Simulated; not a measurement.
# N4W4, PBE: a self-consistent calculation at fixed positions

Program: an electronic-structure code (development build), plane waves with its own PAW datasets. The cell is strained, with displaced atoms. It was generated, and needn't be a real material.

## Input

Lengths are in Å, energies in eV and positions fractional. Keys for the starting density, mixing and convergence are left out.

```yaml
crystal:
  lattice:
    - [4.150944, 0.147515, -0.050348]
    - [0.147515, 4.249851, -0.082108]
    - [-0.050348, -0.082108, 4.158693]
  atoms:
    - { symbol: "N", position: [0.487719, 0.992378, 0.996542] }
    - { symbol: "N", position: [0.997969, 0.990533, 0.48212] }
    - { symbol: "N", position: [0.014646, 0.509324, 0.005884] }
    - { symbol: "N", position: [0.498515, 0.513341, 0.506333] }
    - { symbol: W, position: [0.995084, 0.978562, 0.021491], spin: 1, spin_axis: [-0.71863, -0.63132, 0.29155] }
    - { symbol: W, position: [0.989373, 0.509208, 0.498005], spin: 1, spin_axis: [0.85273, 0.48692, 0.18909] }
    - { symbol: W, position: [0.516415, 0.481647, 0.989158], spin: 1, spin_axis: [0.48168, -0.70761, -0.51699] }
    - { symbol: W, position: [0.486963, 0.012173, 0.50378], spin: 1, spin_axis: [0.25424, -0.30025, 0.91935] }
kpoints:
  mp_grid: { grid: [4, 4, 4], shift: [0.0, 0.5, 0.0] }
magnetization:
  noncollinear: true
  spin_orbit: false
scf:
  occupations: { method: gaussian, width: 0.0668 }
hamiltonian:
  pseudopotentials: { kind: paw }
  xc: pbe
basis:
  ecutwfc: 420
```

## Result

- Free energy: -43071.1298 eV per cell, -5383.8912 eV per atom (its zero depends on the PAW datasets)
- Energy extrapolated to zero smearing: -43071.1244 eV per cell
- Valence electrons: 76
- k-points at the start of the run: 64
- Spin: spinor wavefunctions, with every site's spin moment under 0.01 μB

Electrons near each atom are the smooth valence density's integral over a sphere (radii in Å: N 1.02, W 1.40). The spheres may overlap, only waves up to 11 Å⁻¹ are summed, and the values aren't ionic charges.

| Atom | Electrons |
|---|---|
| N 1 | 5.36 |
| N 2 | 5.42 |
| N 3 | 5.39 |
| N 4 | 5.37 |
| W 5 | 13.49 |
| W 6 | 13.37 |
| W 7 | 13.36 |
| W 8 | 13.35 |

Long-wave Fourier components of the smooth valence density, as the integral over the cell of the density times exp(-iG·r), in electrons:

| h k l | d, Å | Re | Im |
|---|---|---|---|
| 0 1 0 | 4.240 | -0.03 | 0.99 |
| 0 0 1 | 4.155 | -0.10 | -0.89 |
| 1 0 0 | 4.143 | 0.05 | 0.51 |
| 1 1 0 | 3.071 | -0.06 | 1.35 |
| 0 1 -1 | 3.025 | -0.28 | 1.72 |
| 1 0 -1 | 2.967 | -0.01 | 3.04 |
| 0 1 1 | 2.913 | 0.17 | -1.38 |
| 1 0 1 | 2.902 | -0.01 | -1.94 |
| 1 -1 0 | 2.865 | -0.08 | -4.14 |
| 1 1 -1 | 2.523 | 11.9 | 1.86 |
| 1 1 1 | 2.420 | 11.3 | 0.56 |
| 1 -1 1 | 2.370 | 10.3 | -0.91 |
| 1 -1 -1 | 2.348 | 10.1 | 0.27 |
| 0 2 0 | 2.120 | 26.4 | 0.85 |

This state isn't known to be the ground state.
